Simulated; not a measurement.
# Sn4Ge2Ti10, PBE: a self-consistent calculation at fixed positions

Program: an electronic-structure code (development build), plane waves with its own PAW datasets. The cell is a known structure type with other elements put in, then strained and with its atoms displaced. It was generated, and needn't be a real material.

## Input

Lengths are in Å, energies in eV and positions fractional. Keys for the starting density, mixing and convergence are left out.

```yaml
crystal:
  lattice:
    - [0.002351, 0.001544, 5.151022]
    - [5.268512, -5.254974, 2.576336]
    - [5.265135, 5.253947, -2.571529]
  atoms:
    - { symbol: Sn, position: [0.620269, 0.503256, 0.815097] }
    - { symbol: Sn, position: [0.142532, 0.185793, 0.4995] }
    - { symbol: Sn, position: [0.389078, 0.520853, 0.159981] }
    - { symbol: Sn, position: [0.786367, 0.848489, 0.477174] }
    - { symbol: Ge, position: [0.253263, 0.986922, 0.017025] }
    - { symbol: Ge, position: [0.706115, 0.012853, 0.981298] }
    - { symbol: Ti, position: [0.796025, 0.486855, 0.508145] }
    - { symbol: Ti, position: [0.287009, 0.506164, 0.489954] }
    - { symbol: Ti, position: [0.232791, 0.852442, 0.328899] }
    - { symbol: Ti, position: [0.097722, 0.710172, 0.859245] }
    - { symbol: Ti, position: [0.772739, 0.135581, 0.706471] }
    - { symbol: Ti, position: [0.931148, 0.291771, 0.116034] }
    - { symbol: Ti, position: [0.290439, 0.299419, 0.875783] }
    - { symbol: Ti, position: [0.412169, 0.836358, 0.698227] }
    - { symbol: Ti, position: [0.725068, 0.705052, 0.139045] }
    - { symbol: Ti, position: [0.600922, 0.136486, 0.318904] }
kpoints:
  mp_grid: { grid: [4, 3, 3], shift: [0.0, 0.0, 0.0] }
magnetization:
  spin_polarized: false
scf:
  occupations: { method: methfessel_paxton, width: 0.0218 }
  lower_state_search: "off"
hamiltonian:
  pseudopotentials: { kind: paw }
  xc: pbe
basis:
  ecutwfc: 420
```

## Result

- Free energy: -57687.9400 eV per cell, -3605.4962 eV per atom (its zero depends on the PAW datasets)
- Energy extrapolated to zero smearing: -57687.9400 eV per cell
- Valence electrons: 204
- k-points at the start of the run: 19
- Spin: not polarised

Electrons near each atom are the smooth valence density's integral over a sphere (radii in Å: Sn 1.40, Ge 1.40, Ti 1.40). The spheres may overlap, only waves up to 11 Å⁻¹ are summed, and the values aren't ionic charges.

| Atom | Electrons |
|---|---|
| Sn 1 | 12.70 |
| Sn 2 | 12.63 |
| Sn 3 | 12.64 |
| Sn 4 | 12.70 |
| Ge 5 | 13.26 |
| Ge 6 | 13.26 |
| Ti 7 | 11.11 |
| Ti 8 | 11.04 |
| Ti 9 | 10.93 |
| Ti 10 | 10.91 |
| Ti 11 | 10.87 |
| Ti 12 | 10.83 |
| Ti 13 | 10.90 |
| Ti 14 | 10.90 |
| Ti 15 | 10.91 |
| Ti 16 | 10.93 |

Long-wave Fourier components of the smooth valence density, as its integral over the cell times exp(-iG·r), in electrons:

| h k l | d, Å | Re | Im |
|---|---|---|---|
| 0 1 0 | 7.441 | 5.85 | 1.87 |
| 0 0 1 | 7.439 | 4.29 | 0.92 |
| 0 1 1 | 5.267 | 7.98 | -2.19 |
| 0 1 -1 | 5.255 | 3.80 | 1.48 |
| 1 1 0 | 4.629 | 7.58 | -2.71 |
| 1 0 0 | 4.627 | -10.8 | 1.32 |
| 1 0 -1 | 4.626 | -5.30 | -1.66 |
| 1 1 -1 | 4.624 | 4.41 | -2.40 |
| 0 2 0 | 3.720 | 9.64 | -0.57 |
| 0 0 2 | 3.720 | 20.0 | 5.62 |
| 1 1 1 | 3.477 | 3.34 | 4.09 |
| 1 2 0 | 3.477 | -10.7 | 6.34 |
| 1 -1 -1 | 3.475 | -3.09 | -2.14 |
| 1 0 1 | 3.474 | -7.55 | -3.64 |

This state isn't known to be the ground state.
